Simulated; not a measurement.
# NiSnF6, r2SCAN +U with spin-orbit coupling: a self-consistent calculation at fixed positions

Program: an electronic-structure code (development build), plane waves with its own PAW datasets. The cell is strained, with displaced atoms. It was generated, and needn't be a real material.

## Input

Lengths are in Å, energies in eV and positions fractional. Keys for the starting density, mixing and convergence are left out.

```yaml
crystal:
  lattice:
    - [2.516989, 4.250804, 0.13717]
    - [-2.734267, 4.376249, 0.02714]
    - [-2.563864, 1.585035, 4.411059]
  atoms:
    - { symbol: Ni, position: [0.488177, 0.003439, 0.49852], spin: 2, spin_axis: [-0.19286, -0.62423, 0.75706] }
    - { symbol: Sn, position: [0.008426, 0.988911, 0.00664] }
    - { symbol: F, position: [0.425557, 0.555891, 0.254799] }
    - { symbol: F, position: [0.033686, 0.174038, 0.277144] }
    - { symbol: F, position: [0.801986, 0.782664, 0.235597] }
    - { symbol: F, position: [0.591455, 0.436357, 0.742957] }
    - { symbol: F, position: [0.976994, 0.83816, 0.750413] }
    - { symbol: F, position: [0.174678, 0.258797, 0.730657] }
kpoints:
  mp_grid: { grid: [4, 5, 4], shift: [0.0, 0.0, 0.5] }
magnetization:
  noncollinear: true
  spin_orbit: true
scf:
  occupations: { method: fermi_dirac }
hamiltonian:
  pseudopotentials: { kind: paw_fr }
  xc: r2scan
  hubbard:
    projectors: all-electron-ortho-atomic
    sites: [{ species: Ni, l: d, u_eff: 2.2 }]
basis:
  ecutwfc: 500
```

## Result

- Free energy: -16730.4378 eV per cell, -2091.3047 eV per atom (its zero depends on the PAW datasets)
- Energy extrapolated to zero smearing: -16730.4378 eV per cell
- Valence electrons: 74
- k-points at the start of the run: 80
- Spin: spinor wavefunctions
- Total spin moment of the cell: about (-0.4, -1.2, 1.5) μB

Electrons near each atom are the smooth valence density's integral over a sphere (radii in Å: Ni 1.38, Sn 1.40, F 0.96). The spheres may overlap, only waves up to 11 Å⁻¹ are summed, and the values aren't ionic charges. The spin moments are the program's own, under a smooth weight round each atom that overlaps its neighbours', so an atom can show some of a neighbour's spin and they needn't add up to the total.

| Atom | Electrons | Spin moment (x, y, z), μB |
|---|---|---|
| Ni 1 | 16.49 | -0.34, -1.12, 1.36 |
| Sn 2 | 13.18 | 0.00, 0.00, 0.00 |
| F 3 | 6.74 | -0.01, -0.02, 0.03 |
| F 4 | 6.71 | -0.01, -0.04, 0.05 |
| F 5 | 6.82 | -0.01, -0.02, 0.02 |
| F 6 | 6.73 | -0.01, -0.02, 0.03 |
| F 7 | 6.77 | -0.01, -0.02, 0.02 |
| F 8 | 6.76 | -0.01, -0.02, 0.03 |

Eigenvalues of the Hubbard occupation matrices (spin and orbital together):

- Ni 1 3d: 0.06 0.08 1.00 1.00 1.00 1.00 1.00 1.00 1.00 1.00

Long-wave Fourier components of the smooth valence density, as the integral over the cell of the density times exp(-iG·r), in electrons:

| h k l | d, Å | Re | Im |
|---|---|---|---|
| 0 0 1 | 4.433 | -6.70 | -0.46 |
| 0 1 1 | 4.309 | 1.20 | 1.74 |
| 1 0 0 | 4.234 | 1.36 | -1.13 |
| 1 1 0 | 4.051 | 0.33 | -0.65 |
| 0 1 0 | 3.805 | 19.4 | -0.31 |
| 1 1 1 | 3.682 | 18.9 | 2.80 |
| 1 0 -1 | 3.566 | 19.6 | 0.87 |
| 1 0 1 | 2.725 | 21.9 | 2.62 |
| 0 1 2 | 2.668 | 24.6 | 0.87 |
| 1 -1 -1 | 2.621 | 6.27 | 0.75 |
| 1 1 -1 | 2.583 | 22.4 | 1.89 |
| 1 2 1 | 2.574 | 6.80 | 2.88 |
| 2 1 0 | 2.467 | 5.24 | 1.64 |
| 0 1 -1 | 2.318 | -9.82 | 3.56 |

This state isn't known to be the ground state.
